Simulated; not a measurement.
# NRb2Cl6, PBEsol: a self-consistent calculation at fixed positions

Program: an electronic-structure code (development build), plane waves with its own PAW datasets. The cell is a known structure type with other elements put in, at an estimated volume. It was generated, and needn't be a real material.

## Input

Lengths are in Å, energies in eV and positions fractional. Keys for the starting density, mixing and convergence are left out.

```yaml
crystal:
  lattice:
    - [0.0, 4.967828, 4.967828]
    - [4.967828, 0.0, 4.967828]
    - [4.967828, 4.967828, 0.0]
  atoms:
    - { symbol: "N", position: [0.0, 0.0, 0.0] }
    - { symbol: Rb, position: [0.25, 0.25, 0.25] }
    - { symbol: Rb, position: [0.75, 0.75, 0.75] }
    - { symbol: Cl, position: [0.755, 0.245, 0.245] }
    - { symbol: Cl, position: [0.245, 0.755, 0.245] }
    - { symbol: Cl, position: [0.245, 0.755, 0.755] }
    - { symbol: Cl, position: [0.755, 0.245, 0.755] }
    - { symbol: Cl, position: [0.245, 0.245, 0.755] }
    - { symbol: Cl, position: [0.755, 0.755, 0.245] }
kpoints:
  mp_grid: { grid: [3, 3, 3], shift: [0.0, 0.0, 0.0] }
magnetization:
  spin_polarized: false
scf:
  occupations: { method: gaussian, width: 0.087 }
  lower_state_search: "off"
hamiltonian:
  pseudopotentials: { kind: paw }
  xc: pbesol
basis:
  ecutwfc: 420
```

## Result

- Free energy: -13179.8461 eV per cell, -1464.4273 eV per atom (its zero depends on the PAW datasets)
- Energy extrapolated to zero smearing: -13179.8246 eV per cell
- Valence electrons: 65
- k-points at the start of the run: 4
- Spin: not polarised

Electrons near each atom are the smooth valence density's integral over a sphere (radii in Å: N 1.02, Rb 1.40, Cl 1.28). The spheres may overlap, only waves up to 11 Å⁻¹ are summed, and the values aren't ionic charges.

| Atom | Electrons |
|---|---|
| N 1 | 4.01 |
| Rb 2 | 7.44 |
| Rb 3 | 7.44 |
| Cl 4 | 5.99 |
| Cl 5 | 5.99 |
| Cl 6 | 5.99 |
| Cl 7 | 5.99 |
| Cl 8 | 5.99 |
| Cl 9 | 5.99 |

Long-wave Fourier components of the smooth valence density, as its integral over the cell times exp(-iG·r), in electrons:

| h k l | d, Å | Re | Im |
|---|---|---|---|
| 1 1 1 | 5.736 | 5.42 | 0.00 |
| 0 0 1 | 5.736 | 5.42 | 0.00 |
| 0 1 0 | 5.736 | 5.42 | 0.00 |
| 1 0 0 | 5.736 | 5.42 | 0.00 |
| 0 1 1 | 4.968 | 2.05 | 0.00 |
| 1 0 1 | 4.968 | 2.05 | 0.00 |
| 1 1 0 | 4.968 | 2.05 | 0.00 |
| 1 1 2 | 3.513 | 4.93 | 0.00 |
| 1 2 1 | 3.513 | 4.93 | 0.00 |
| 1 -1 0 | 3.513 | 4.93 | 0.00 |
| 2 1 1 | 3.513 | 4.93 | 0.00 |
| 0 1 -1 | 3.513 | 4.93 | 0.00 |
| 1 0 -1 | 3.513 | 4.93 | 0.00 |
| 0 1 2 | 2.996 | 2.84 | 0.00 |

This state isn't known to be the ground state.
